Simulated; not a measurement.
# Ge4Nd4Co4, PBEsol: a self-consistent calculation at fixed positions

Program: an electronic-structure code (development build), plane waves with its own PAW datasets. The cell is strained, with displaced atoms. It was generated, and needn't be a real material.

## Input

Lengths are in Å, energies in eV and positions fractional. Keys for the starting density, mixing and convergence are left out.

```yaml
crystal:
  lattice:
    - [4.131772, -0.061641, -6.247582]
    - [0.076321, 3.977801, 0.08418]
    - [4.35923, 0.214282, 6.38637]
  atoms:
    - { symbol: Ge, position: [0.051554, 0.451532, 0.924598] }
    - { symbol: Ge, position: [0.625176, 0.464529, 0.395049] }
    - { symbol: Ge, position: [0.146008, 0.999593, 0.33983] }
    - { symbol: Ge, position: [0.635159, 0.972915, 0.82665] }
    - { symbol: Nd, position: [0.352401, 0.486795, 0.658692] }
    - { symbol: Nd, position: [0.842161, 0.534989, 0.160475] }
    - { symbol: Nd, position: [0.416652, 0.0378, 0.079184] }
    - { symbol: Nd, position: [0.896362, 0.021753, 0.578628] }
    - { symbol: Co, position: [0.017371, 0.976296, 0.01286] }
    - { symbol: Co, position: [0.489147, 0.03319, 0.501] }
    - { symbol: Co, position: [0.241122, 0.458075, 0.269935] }
    - { symbol: Co, position: [0.740543, 0.467203, 0.764026] }
kpoints:
  mp_grid: { grid: [3, 5, 3], shift: [0.5, 0.5, 0.5] }
magnetization:
  spin_polarized: false
scf:
  occupations: { method: fermi_dirac }
  lower_state_search: "off"
hamiltonian:
  pseudopotentials: { kind: paw }
  xc: pbesol
basis:
  ecutwfc: 420
```

## Result

- Free energy: -66327.5881 eV per cell, -5527.2990 eV per atom (its zero depends on the PAW datasets)
- Energy extrapolated to zero smearing: -66326.4657 eV per cell
- Valence electrons: 180
- k-points at the start of the run: 23
- Spin: not polarised

Electrons near each atom are the smooth valence density's integral over a sphere (radii in Å: Ge 1.40, Nd 1.40, Co 1.39). The spheres may overlap, only waves up to 11 Å⁻¹ are summed, and the values aren't ionic charges.

| Atom | Electrons |
|---|---|
| Ge 1 | 13.79 |
| Ge 2 | 13.32 |
| Ge 3 | 13.64 |
| Ge 4 | 13.51 |
| Nd 5 | 11.75 |
| Nd 6 | 11.74 |
| Nd 7 | 11.62 |
| Nd 8 | 11.72 |
| Co 9 | 17.37 |
| Co 10 | 17.08 |
| Co 11 | 17.17 |
| Co 12 | 17.25 |

Long-wave Fourier components of the smooth valence density, as its integral over the cell times exp(-iG·r), in electrons:

| h k l | d, Å | Re | Im |
|---|---|---|---|
| 0 0 1 | 7.151 | -0.44 | -2.77 |
| 1 0 0 | 6.935 | 0.85 | 3.39 |
| 1 0 -1 | 6.310 | 62.6 | 8.97 |
| 1 0 1 | 4.241 | 0.05 | -6.48 |
| 0 1 0 | 3.973 | 0.83 | -13.5 |
| 1 0 -2 | 3.820 | 6.97 | -3.56 |
| 2 0 -1 | 3.720 | 13.9 | -6.59 |
| 0 0 2 | 3.575 | 0.71 | 13.0 |
| 0 1 1 | 3.556 | -1.56 | 6.29 |
| 2 0 0 | 3.467 | 4.66 | -12.9 |
| 1 1 0 | 3.457 | -6.07 | -2.16 |
| 1 -1 0 | 3.438 | 1.09 | -10.8 |
| 1 -1 -1 | 3.428 | 6.80 | 13.7 |
| 0 1 -1 | 3.396 | -0.51 | 4.68 |

This state isn't known to be the ground state.
